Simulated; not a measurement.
# AsFH, r2SCAN: a self-consistent calculation at fixed positions

Program: an electronic-structure code (development build), plane waves with its own PAW datasets. The system is an isolated atom, molecule or cluster in a periodic box.

## Input

Lengths are in Å, energies in eV and positions fractional. Keys for the starting density, mixing and convergence are left out.

```yaml
crystal:
  lattice:
    - [13.807452, 0.0, 0.0]
    - [0.0, 13.807452, 0.0]
    - [0.0, 0.0, 13.807452]
  atoms:
    - { symbol: As, position: [0.5, 0.5, 0.5] }
    - { symbol: F, position: [0.5, 0.5, 0.624439867] }
    - { symbol: H, position: [0.5, 0.5, 0.399916846] }
kpoints:
  mp_grid: { grid: [1, 1, 1], shift: [0.0, 0.0, 0.0] }
magnetization:
  spin_polarized: false
scf:
  occupations: { method: fermi_dirac }
  lower_state_search: "off"
hamiltonian:
  pseudopotentials: { kind: paw }
  xc: r2scan
total_charge: -1
basis:
  ecutwfc: 500
```

## Result

- Free energy: -5686.9314 eV per cell, -1895.6438 eV per atom (its zero depends on the PAW datasets)
- Energy extrapolated to zero smearing: -5686.7548 eV per cell
- Valence electrons: 24
- k-points at the start of the run: 1
- Spin: not polarised

Electrons near each atom are the smooth valence density's integral over a sphere (radii in Å: As 1.40, F 0.96, H 0.66). The spheres may overlap, only waves up to 11 Å⁻¹ are summed, and the values aren't ionic charges.

| Atom | Electrons |
|---|---|
| As 1 | 14.75 |
| F 2 | 6.78 |
| H 3 | 0.83 |

Long-wave Fourier components of the smooth valence density, as its integral over the cell times exp(-iG·r), in electrons:

| h k l | d, Å | Re | Im |
|---|---|---|---|
| 0 0 1 | 13.807 | -21.0 | 4.37 |
| 0 1 0 | 13.807 | -23.4 | 0.00 |
| 1 0 0 | 13.807 | -23.4 | 0.00 |
| 0 1 1 | 9.763 | 20.5 | -4.32 |
| 0 1 -1 | 9.763 | 20.5 | 4.32 |
| 1 0 1 | 9.763 | 20.5 | -4.32 |
| 1 0 -1 | 9.763 | 20.5 | 4.32 |
| 1 1 0 | 9.763 | 22.8 | 0.00 |
| 1 -1 0 | 9.763 | 22.8 | 0.00 |
| 1 1 1 | 7.972 | -20.0 | 4.26 |
| 1 1 -1 | 7.972 | -20.0 | -4.26 |
| 1 -1 1 | 7.972 | -20.0 | 4.26 |
| 1 -1 -1 | 7.972 | -20.0 | -4.26 |
| 0 0 2 | 6.904 | 14.2 | -5.84 |

This state isn't known to be the ground state.
